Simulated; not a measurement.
# I6Y2, a composed functional: a self-consistent calculation at fixed positions

Program: an electronic-structure code (development build), plane waves with its own PAW datasets. The cell is strained, with displaced atoms. It was generated, and needn't be a real material.

## Input

Lengths are in Å, energies in eV and positions fractional. Keys for the starting density, mixing and convergence are left out.

```yaml
crystal:
  lattice:
    - [7.203822, 0.133774, 0.234715]
    - [-3.486059, 6.704631, 0.054899]
    - [-3.345082, 2.375205, 7.250294]
  atoms:
    - { symbol: I, position: [0.125692, 0.612627, 0.245331] }
    - { symbol: I, position: [0.431285, 0.287809, 0.222658] }
    - { symbol: I, position: [0.765145, 0.940222, 0.242155] }
    - { symbol: I, position: [0.965548, 0.408346, 0.753676] }
    - { symbol: I, position: [0.632796, 0.751776, 0.765913] }
    - { symbol: I, position: [0.218243, 0.067249, 0.751412] }
    - { symbol: "Y", position: [0.16612, 0.834047, 0.505704] }
    - { symbol: "Y", position: [0.835591, 0.098844, 0.547535] }
kpoints:
  mp_grid: { grid: [3, 3, 3], shift: [0.5, 0.5, 0.5] }
magnetization:
  spin_polarized: false
scf:
  occupations: { method: fermi_dirac }
  lower_state_search: "off"
hamiltonian:
  pseudopotentials: { kind: paw }
  xc: { exchange: pbe, correlation: pbe }
basis:
  ecutwfc: 420
```

## Result

- Free energy: -52784.2767 eV per cell, -6598.0346 eV per atom (its zero depends on the PAW datasets)
- Energy extrapolated to zero smearing: -52784.2765 eV per cell
- Valence electrons: 124
- k-points at the start of the run: 14
- Spin: not polarised

Electrons near each atom are the smooth valence density's integral over a sphere (radii in Å: I 1.40, Y 1.40). The spheres may overlap, only waves up to 11 Å⁻¹ are summed, and the values aren't ionic charges.

| Atom | Electrons |
|---|---|
| I 1 | 15.08 |
| I 2 | 15.06 |
| I 3 | 15.09 |
| I 4 | 15.13 |
| I 5 | 15.20 |
| I 6 | 15.19 |
| Y 7 | 8.66 |
| Y 8 | 8.94 |

Long-wave Fourier components of the smooth valence density, as the integral over the cell of the density times exp(-iG·r), in electrons:

| h k l | d, Å | Re | Im |
|---|---|---|---|
| 0 0 1 | 7.293 | -12.2 | 2.94 |
| 0 1 0 | 6.373 | 11.7 | 3.75 |
| 1 0 0 | 6.311 | 14.8 | -2.39 |
| 1 -1 -1 | 5.973 | 9.67 | -5.25 |
| 0 1 1 | 5.882 | -9.77 | 1.11 |
| 1 -1 0 | 5.508 | 1.86 | 6.88 |
| 1 0 -1 | 5.369 | -7.15 | -9.32 |
| 1 0 1 | 4.339 | -12.3 | 9.70 |
| 0 1 -1 | 4.154 | -10.4 | -6.44 |
| 1 -1 -2 | 4.059 | -8.38 | -5.18 |
| 1 1 0 | 3.878 | -14.4 | 9.98 |
| 1 -2 -1 | 3.763 | -33.6 | -1.95 |
| 0 1 2 | 3.759 | 0.30 | -2.19 |
| 0 0 2 | 3.646 | -58.1 | -6.82 |

This state isn't known to be the ground state.
